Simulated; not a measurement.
# F3KMnAl2PrPt2, r2SCAN: a self-consistent calculation at fixed positions

Program: an electronic-structure code (development build), plane waves with its own PAW datasets. The cell is a stack of two films. It was generated, and needn't be a real material.

## Input

Lengths are in Å, energies in eV and positions fractional. Keys for the starting density, mixing and convergence are left out.

```yaml
crystal:
  lattice:
    - [4.239648, 0.040044, 0.088608]
    - [0.040044, 4.22115, 0.01929]
    - [0.204731, 0.044571, 9.82304]
  atoms:
    - { symbol: F, position: [0.24786, 0.383122, 0.329198] }
    - { symbol: F, position: [0.749194, 0.850534, 0.316606] }
    - { symbol: F, position: [0.751794, 0.363597, 0.106258] }
    - { symbol: K, position: [0.241291, 0.83995, 0.121783] }
    - { symbol: Mn, position: [0.740086, 0.35131, 0.317768] }
    - { symbol: Al, position: [0.659254, 0.359941, 0.890086] }
    - { symbol: Al, position: [0.667131, 0.333515, 0.648939] }
    - { symbol: Pr, position: [0.173652, 0.827938, 0.772727] }
    - { symbol: Pt, position: [0.671324, 0.855404, 0.503306] }
    - { symbol: Pt, position: [0.183961, 0.373701, 0.512841] }
kpoints:
  mp_grid: { grid: [4, 4, 2], shift: [0.0, 0.0, 0.0] }
magnetization:
  spin_polarized: false
scf:
  occupations: { method: methfessel_paxton, width: 0.1972 }
  lower_state_search: standard
hamiltonian:
  pseudopotentials: { kind: paw }
  xc: r2scan
basis:
  ecutwfc: 500
```

## Result

- Free energy: -40976.5443 eV per cell, -4097.6544 eV per atom (its zero depends on the PAW datasets)
- Energy extrapolated to zero smearing: -40976.5344 eV per cell
- Valence electrons: 100
- k-points at the start of the run: 20
- Spin: not polarised

Electrons near each atom are the smooth valence density's integral over a sphere (radii in Å: F 0.96, K 1.40, Mn 1.40, Al 1.40, Pr 1.40, Pt 1.40). The spheres may overlap, only waves up to 11 Å⁻¹ are summed, and the values aren't ionic charges.

| Atom | Electrons |
|---|---|
| F 1 | 6.89 |
| F 2 | 6.87 |
| F 3 | 6.71 |
| K 4 | 7.83 |
| Mn 5 | 14.45 |
| Al 6 | 2.04 |
| Al 7 | 2.54 |
| Pr 8 | 10.37 |
| Pt 9 | 17.32 |
| Pt 10 | 17.41 |

Long-wave Fourier components of the smooth valence density, as its integral over the cell times exp(-iG·r), in electrons:

| h k l | d, Å | Re | Im |
|---|---|---|---|
| 0 0 1 | 9.816 | -32.6 | -18.0 |
| 0 0 2 | 4.908 | 5.99 | 6.02 |
| 1 0 0 | 4.236 | 1.07 | 6.56 |
| 0 1 0 | 4.221 | -7.71 | -2.19 |
| 1 0 1 | 3.950 | 18.4 | -1.30 |
| 0 1 1 | 3.889 | -7.54 | 13.1 |
| 0 1 -1 | 3.865 | 15.8 | -5.42 |
| 1 0 -1 | 3.832 | -14.5 | -7.60 |
| 1 0 2 | 3.275 | -10.4 | -2.49 |
| 0 0 3 | 3.272 | -10.1 | -4.91 |
| 0 1 2 | 3.214 | 4.18 | -3.53 |
| 0 1 -2 | 3.187 | -4.14 | 3.27 |
| 1 0 -2 | 3.143 | 4.05 | -1.35 |
| 1 1 0 | 3.018 | -5.36 | 0.90 |

This state isn't known to be the ground state.
